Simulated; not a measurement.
# TmN, HSE06: a self-consistent calculation at fixed positions

Program: an electronic-structure code (development build), plane waves with its own PAW datasets. The cell matches entry 9008751 of the Crystallography Open Database, at 1.045 times its volume per atom.

## Input

Lengths are in Å, energies in eV and positions fractional. Keys for the starting density, mixing and convergence are left out.

```yaml
crystal:
  lattice:
    - [0.0, 2.439733, 2.439733]
    - [2.439733, 0.0, 2.439733]
    - [2.439733, 2.439733, 0.0]
  atoms:
    - { symbol: Tm, position: [0.0, 0.0, 0.0], spin: 2.0 }
    - { symbol: "N", position: [0.5, 0.5, 0.5] }
kpoints:
  mp_grid: { grid: [6, 6, 6], shift: [0, 0, 0] }
magnetization:
  spin_polarized: true
scf:
  occupations: { method: fermi_dirac }
hamiltonian:
  pseudopotentials: { kind: paw }
  xc: hse06
basis:
  ecutwfc: 420
```

## Result

- Free energy: -13298.0980 eV per cell, -6649.0490 eV per atom (its zero depends on the PAW datasets)
- Energy extrapolated to zero smearing: -13298.0979 eV per cell
- Valence electrons: 28
- k-points at the start of the run: 16
- Spin: collinear
- Total spin moment of the cell: about 2.0 μB

Electrons near each atom are the smooth valence density's integral over a sphere (radii in Å: Tm 1.40, N 1.02). The spheres may overlap, only waves up to 11 Å⁻¹ are summed, and the values aren't ionic charges. The spin moments are the program's own, from other spheres that don't overlap.

| Atom | Electrons | Spin moment, μB |
|---|---|---|
| Tm 1 | 20.78 | 1.99 |
| N 2 | 4.83 | -0.01 |

Long-wave Fourier components of the smooth valence density, as its integral over the cell times exp(-iG·r), in electrons:

| h k l | d, Å | Re | Im |
|---|---|---|---|
| 0 0 1 | 2.817 | 11.7 | 0.00 |
| 0 1 0 | 2.817 | 11.7 | 0.00 |
| 1 0 0 | 2.817 | 11.7 | 0.00 |
| 1 1 1 | 2.817 | 11.7 | 0.00 |
| 0 1 1 | 2.440 | 16.5 | 0.00 |
| 1 0 1 | 2.440 | 16.5 | 0.00 |
| 1 1 0 | 2.440 | 16.5 | 0.00 |
| 1 2 1 | 1.725 | 11.2 | 0.00 |
| 2 1 1 | 1.725 | 11.1 | 0.00 |
| 0 1 -1 | 1.725 | 11.1 | 0.00 |
| 1 0 -1 | 1.725 | 11.2 | 0.00 |
| 1 1 2 | 1.725 | 11.1 | 0.00 |
| 1 -1 0 | 1.725 | 11.1 | 0.00 |
| 0 1 2 | 1.471 | 6.90 | 0.00 |

This state isn't known to be the ground state. A hybrid can settle in a wrong state on a partly filled d or f shell, so these values are doubtful.
